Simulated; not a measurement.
# La3Sn7Ni2, r2SCAN +U: a self-consistent calculation at fixed positions

Program: an electronic-structure code (development build), plane waves with its own PAW datasets. The cell is a known structure type with other elements put in, then strained and with its atoms displaced. It was generated, and needn't be a real material.

## Input

Lengths are in Å, energies in eV and positions fractional. Keys for the starting density, mixing and convergence are left out.

```yaml
crystal:
  lattice:
    - [4.544541, -0.027314, -0.071022]
    - [2.354392, -13.645105, 0.016541]
    - [0.071177, 0.017351, -4.575739]
  atoms:
    - { symbol: La, position: [0.149473, 0.61909, 0.940102] }
    - { symbol: La, position: [0.749246, 0.356255, 0.002915] }
    - { symbol: Sn, position: [0.051301, 0.795581, 0.467206] }
    - { symbol: Sn, position: [0.950093, 0.142152, 0.520115] }
    - { symbol: La, position: [0.52256, 0.990544, 0.542247] }
    - { symbol: Sn, position: [0.020231, 0.972066, 0.022609] }
    - { symbol: Sn, position: [0.338226, 0.426038, 0.449799] }
    - { symbol: Sn, position: [0.641953, 0.571394, 0.430311] }
    - { symbol: Sn, position: [0.378359, 0.20265, 0.984819] }
    - { symbol: Sn, position: [0.627263, 0.820468, 0.988153] }
    - { symbol: Ni, position: [0.388083, 0.256457, 0.523684] }
    - { symbol: Ni, position: [0.668874, 0.74276, 0.528383] }
kpoints:
  mp_grid: { grid: [4, 2, 4], shift: [0.5, 0.5, 0.5] }
magnetization:
  spin_polarized: false
scf:
  occupations: { method: fermi_dirac, width: 0.0401 }
  lower_state_search: "off"
hamiltonian:
  pseudopotentials: { kind: paw }
  xc: r2scan
  hubbard:
    projectors: all-electron-ortho-atomic
    sites: [{ species: Ni, l: d, u_eff: 3.61 }]
basis:
  ecutwfc: 500
```

## Result

- Free energy: -72754.5859 eV per cell, -6062.8822 eV per atom (its zero depends on the PAW datasets)
- Energy extrapolated to zero smearing: -72754.5728 eV per cell
- Valence electrons: 167
- k-points at the start of the run: 16
- Spin: not polarised

Electrons near each atom are the smooth valence density's integral over a sphere (radii in Å: La 1.40, Sn 1.40, Ni 1.38). The spheres may overlap, only waves up to 11 Å⁻¹ are summed, and the values aren't ionic charges.

| Atom | Electrons |
|---|---|
| La 1 | 8.23 |
| La 2 | 8.31 |
| Sn 3 | 12.76 |
| Sn 4 | 12.29 |
| La 5 | 8.34 |
| Sn 6 | 12.34 |
| Sn 7 | 12.58 |
| Sn 8 | 12.48 |
| Sn 9 | 12.51 |
| Sn 10 | 12.48 |
| Ni 11 | 18.08 |
| Ni 12 | 18.51 |

Eigenvalues of the Hubbard occupation matrices (for one spin):

- Ni 11 3d: 0.86 0.91 0.92 0.93 0.94
- Ni 12 3d: 0.88 0.89 0.93 0.93 0.94

Long-wave Fourier components of the smooth valence density, as its integral over the cell times exp(-iG·r), in electrons:

| h k l | d, Å | Re | Im |
|---|---|---|---|
| 0 1 0 | 13.630 | 5.92 | 3.41 |
| 0 2 0 | 6.815 | -30.9 | 2.43 |
| 0 0 1 | 4.574 | -34.0 | 0.91 |
| 0 3 0 | 4.543 | -10.4 | 1.34 |
| 1 1 0 | 4.490 | -14.2 | 12.7 |
| 1 0 0 | 4.472 | -19.3 | 3.90 |
| 0 1 -1 | 4.347 | 10.8 | -7.61 |
| 0 1 1 | 4.326 | 14.4 | 4.73 |
| 1 2 0 | 4.083 | 16.3 | -8.70 |
| 1 -1 0 | 4.043 | 46.6 | -8.15 |
| 0 2 -1 | 3.812 | 13.4 | 17.7 |
| 0 2 1 | 3.784 | 21.3 | 0.09 |
| 1 3 0 | 3.511 | 19.6 | -10.8 |
| 1 -2 0 | 3.469 | 14.9 | 2.68 |

This state isn't known to be the ground state.
